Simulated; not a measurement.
# Pd3Tl3Y3, PBE: a self-consistent calculation at fixed positions

Program: an electronic-structure code (development build), plane waves with its own PAW datasets. The cell is strained, with displaced atoms. It was generated, and needn't be a real material.

## Input

Lengths are in Å, energies in eV and positions fractional. Keys for the starting density, mixing and convergence are left out.

```yaml
crystal:
  lattice:
    - [3.860775, 6.664487, -0.045102]
    - [-3.690802, 6.566353, -0.01284]
    - [-0.015619, -0.016195, 3.668352]
  atoms:
    - { symbol: Pd, position: [0.002298, 0.988684, 0.511965] }
    - { symbol: Tl, position: [0.246796, 0.754074, 0.971861] }
    - { symbol: Tl, position: [0.760261, 0.003098, 0.966383] }
    - { symbol: Tl, position: [0.001248, 0.248327, 0.002131] }
    - { symbol: Pd, position: [0.324836, 0.343588, 0.999742] }
    - { symbol: Pd, position: [0.669458, 0.677006, 0.015658] }
    - { symbol: "Y", position: [0.591402, 0.40586, 0.50318] }
    - { symbol: "Y", position: [0.421417, 0.999331, 0.504851] }
    - { symbol: "Y", position: [0.003825, 0.590983, 0.524098] }
kpoints:
  mp_grid: { grid: [3, 3, 5], shift: [0.0, 0.5, 0.0] }
magnetization:
  spin_polarized: false
scf:
  occupations: { method: fermi_dirac }
  lower_state_search: "off"
hamiltonian:
  pseudopotentials: { kind: paw }
  xc: pbe
basis:
  ecutwfc: 420
```

## Result

- Free energy: -66801.3441 eV per cell, -7422.3716 eV per atom (its zero depends on the PAW datasets)
- Energy extrapolated to zero smearing: -66801.2366 eV per cell
- Valence electrons: 126
- k-points at the start of the run: 23
- Spin: not polarised

Electrons near each atom are the smooth valence density's integral over a sphere (radii in Å: Pd 1.40, Tl 1.40, Y 1.40). The spheres may overlap, only waves up to 11 Å⁻¹ are summed, and the values aren't ionic charges.

| Atom | Electrons |
|---|---|
| Pd 1 | 17.76 |
| Tl 2 | 11.61 |
| Tl 3 | 11.63 |
| Tl 4 | 11.54 |
| Pd 5 | 17.42 |
| Pd 6 | 17.40 |
| Y 7 | 8.90 |
| Y 8 | 8.93 |
| Y 9 | 8.97 |

Long-wave Fourier components of the smooth valence density, as its integral over the cell times exp(-iG·r), in electrons:

| h k l | d, Å | Re | Im |
|---|---|---|---|
| 1 0 0 | 6.631 | 6.60 | -0.21 |
| 1 1 0 | 6.614 | 4.71 | 2.57 |
| 0 1 0 | 6.485 | 5.45 | 1.89 |
| 2 1 0 | 3.851 | 25.1 | -3.21 |
| 1 -1 0 | 3.775 | 23.7 | 5.21 |
| 1 2 0 | 3.765 | 24.4 | 2.62 |
| 0 0 1 | 3.668 | 18.9 | 4.14 |
| 2 0 0 | 3.315 | 2.32 | -1.04 |
| 2 2 0 | 3.307 | 5.13 | 3.28 |
| 0 2 0 | 3.243 | 2.63 | 3.43 |
| 1 0 -1 | 3.226 | -12.6 | -2.61 |
| 1 1 -1 | 3.220 | -10.3 | -3.12 |
| 0 1 1 | 3.197 | -14.0 | 2.10 |
| 1 1 1 | 3.196 | -16.5 | 1.48 |

This state isn't known to be the ground state.
